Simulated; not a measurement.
# ZrTl3, a composed functional: a self-consistent calculation at fixed positions

Program: an electronic-structure code (development build), plane waves with its own PAW datasets. The cell is a known structure type with other elements put in, then strained and with its atoms displaced. It was generated, and needn't be a real material.

## Input

Lengths are in Å, energies in eV and positions fractional. Keys for the starting density, mixing and convergence are left out.

```yaml
crystal:
  lattice:
    - [4.610348, 0.073925, 0.061797]
    - [0.073925, 4.568172, -0.061701]
    - [0.061797, -0.061701, 4.37384]
  atoms:
    - { symbol: Zr, position: [0.99776, 0.970897, 0.999598] }
    - { symbol: Tl, position: [0.006623, 0.505956, 0.492048] }
    - { symbol: Tl, position: [0.495082, 0.013509, 0.50685] }
    - { symbol: Tl, position: [0.511701, 0.527907, 0.964092] }
kpoints:
  mp_grid: { grid: [4, 4, 4], shift: [0.0, 0.5, 0.0] }
magnetization:
  spin_polarized: false
scf:
  occupations: { method: fermi_dirac, width: 0.0182 }
  lower_state_search: "off"
hamiltonian:
  pseudopotentials: { kind: paw }
  xc: { exchange: { b88: 0.44, rpbe: 0.56 }, correlation: pbe }
basis:
  ecutwfc: 420
```

## Result

- Free energy: -38607.0877 eV per cell, -9651.7719 eV per atom (its zero depends on the PAW datasets)
- Energy extrapolated to zero smearing: -38607.0854 eV per cell
- Valence electrons: 51
- k-points at the start of the run: 32
- Spin: not polarised

Electrons near each atom are the smooth valence density's integral over a sphere (radii in Å: Zr 1.40, Tl 1.40). The spheres may overlap, only waves up to 11 Å⁻¹ are summed, and the values aren't ionic charges.

| Atom | Electrons |
|---|---|
| Zr 1 | 9.94 |
| Tl 2 | 11.44 |
| Tl 3 | 11.44 |
| Tl 4 | 11.44 |

Long-wave Fourier components of the smooth valence density, as its integral over the cell times exp(-iG·r), in electrons:

| h k l | d, Å | Re | Im |
|---|---|---|---|
| 1 0 0 | 4.607 | -1.12 | 0.13 |
| 0 1 0 | 4.565 | -1.13 | 2.79 |
| 0 0 1 | 4.371 | -1.36 | 2.04 |
| 1 1 0 | 3.297 | -1.46 | 0.45 |
| 1 0 1 | 3.217 | -1.05 | -1.17 |
| 0 1 -1 | 3.203 | -0.66 | 3.71 |
| 1 -1 0 | 3.191 | -1.23 | -1.15 |
| 1 0 -1 | 3.127 | -0.82 | 3.39 |
| 0 1 1 | 3.114 | -1.18 | 1.80 |
| 1 1 -1 | 2.633 | 21.8 | -2.55 |
| 1 1 1 | 2.632 | 22.5 | 0.13 |
| 1 -1 1 | 2.627 | 22.2 | 1.75 |
| 1 -1 -1 | 2.530 | 21.2 | -0.92 |
| 2 0 0 | 2.304 | 18.5 | -0.70 |

This state isn't known to be the ground state.
